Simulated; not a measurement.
# Ga2As2, PBE: a self-consistent calculation at fixed positions

Program: an electronic-structure code (development build), plane waves with its own PAW datasets. The cell is strained, with displaced atoms. It was generated, and needn't be a real material.

## Input

Lengths are in Å, energies in eV and positions fractional. Keys for the starting density, mixing and convergence are left out.

```yaml
crystal:
  lattice:
    - [-2.929306, 5.454682, 2.713965]
    - [2.768254, -0.043177, 2.639266]
    - [2.800251, 2.700401, -0.075175]
  atoms:
    - { symbol: Ga, position: [0.011381, 0.976568, 0.028416] }
    - { symbol: Ga, position: [0.497256, 0.503671, 0.990113] }
    - { symbol: As, position: [0.122792, 0.358619, 0.236659] }
    - { symbol: As, position: [0.62003, 0.88321, 0.284182] }
kpoints:
  mp_grid: { grid: [3, 6, 6], shift: [0.5, 0.5, 0.5] }
magnetization:
  spin_polarized: false
scf:
  occupations: { method: fermi_dirac }
  lower_state_search: "off"
hamiltonian:
  pseudopotentials: { kind: paw }
  xc: pbe
basis:
  ecutwfc: 420
```

## Result

- Free energy: -17278.8065 eV per cell, -4319.7016 eV per atom (its zero depends on the PAW datasets)
- Energy extrapolated to zero smearing: -17278.8063 eV per cell
- Valence electrons: 56
- k-points at the start of the run: 54
- Spin: not polarised

Electrons near each atom are the smooth valence density's integral over a sphere (radii in Å: Ga 1.40, As 1.40). The spheres may overlap, only waves up to 11 Å⁻¹ are summed, and the values aren't ionic charges.

| Atom | Electrons |
|---|---|
| Ga 1 | 12.42 |
| Ga 2 | 12.40 |
| As 3 | 14.47 |
| As 4 | 14.37 |

Long-wave Fourier components of the smooth valence density, as its integral over the cell times exp(-iG·r), in electrons:

| h k l | d, Å | Re | Im |
|---|---|---|---|
| 1 0 0 | 6.433 | -0.21 | -1.20 |
| 0 1 1 | 3.319 | -3.57 | -3.92 |
| 1 0 1 | 3.302 | 1.77 | -5.30 |
| 0 1 0 | 3.248 | 1.07 | 0.47 |
| 2 0 0 | 3.216 | 19.7 | -22.1 |
| 0 0 1 | 3.211 | 17.3 | -21.9 |
| 1 -1 0 | 3.161 | 18.5 | 19.2 |
| 1 1 1 | 3.095 | 18.7 | 19.7 |
| 1 -1 -1 | 2.822 | -1.28 | -1.70 |
| 2 0 1 | 2.724 | -1.99 | -1.53 |
| 1 1 0 | 2.694 | -1.58 | -0.32 |
| 1 0 -1 | 2.577 | 2.15 | -0.57 |
| 2 -1 0 | 2.551 | 0.90 | -4.01 |
| 2 1 1 | 2.452 | -2.65 | 0.55 |

This state isn't known to be the ground state.
